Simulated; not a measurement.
# I2, PBE: a self-consistent calculation at fixed positions

Program: an electronic-structure code (development build), plane waves with its own PAW datasets. The system is an isolated atom, molecule or cluster in a periodic box.

## Input

Lengths are in Å, energies in eV and positions fractional. Keys for the starting density, mixing and convergence are left out.

```yaml
crystal:
  lattice:
    - [9.399311, 0.0, 0.0]
    - [0.0, 7.935082, 0.0]
    - [0.0, 0.0, 8.755771]
  atoms:
    - { symbol: I, position: [0.159564, 0.030089, 0.505541] }
    - { symbol: I, position: [0.129256, 0.856195, 0.904162] }
kpoints:
  mp_grid: { grid: [1, 1, 1], shift: [0.0, 0.0, 0.0] }
magnetization:
  spin_polarized: false
scf:
  occupations: { method: fermi_dirac }
  lower_state_search: "off"
hamiltonian:
  pseudopotentials: { kind: paw }
  xc: pbe
basis:
  ecutwfc: 420
```

## Result

- Free energy: -15023.9232 eV per cell, -7511.9616 eV per atom (its zero depends on the PAW datasets)
- Energy extrapolated to zero smearing: -15023.7739 eV per cell
- Valence electrons: 34
- k-points at the start of the run: 1
- Spin: not polarised

Electrons near each atom are the smooth valence density's integral over a sphere (radii in Å: I 1.40). The spheres may overlap, only waves up to 11 Å⁻¹ are summed, and the values aren't ionic charges.

| Atom | Electrons |
|---|---|
| I 1 | 14.86 |
| I 2 | 14.86 |

Long-wave Fourier components of the smooth valence density, as its integral over the cell times exp(-iG·r), in electrons:

| h k l | d, Å | Re | Im |
|---|---|---|---|
| 1 0 0 | 9.399 | 19.5 | -25.0 |
| 0 0 1 | 8.756 | -2.79 | 9.57 |
| 0 1 0 | 7.935 | 24.9 | 9.28 |
| 1 0 1 | 6.407 | 7.00 | 9.73 |
| 1 0 -1 | 6.407 | -6.17 | -2.46 |
| 1 1 0 | 6.063 | 20.0 | -12.2 |
| 1 -1 0 | 6.063 | 7.92 | -25.1 |
| 0 1 1 | 5.880 | -13.2 | 17.7 |
| 0 1 -1 | 5.880 | -0.48 | 6.49 |
| 1 1 1 | 4.985 | 5.89 | 21.6 |
| 1 1 -1 | 4.985 | 6.41 | 5.82 |
| 1 -1 1 | 4.985 | -2.96 | -1.98 |
| 1 -1 -1 | 4.985 | -19.0 | -0.43 |
| 2 0 0 | 4.700 | -6.31 | -25.3 |

This state isn't known to be the ground state.
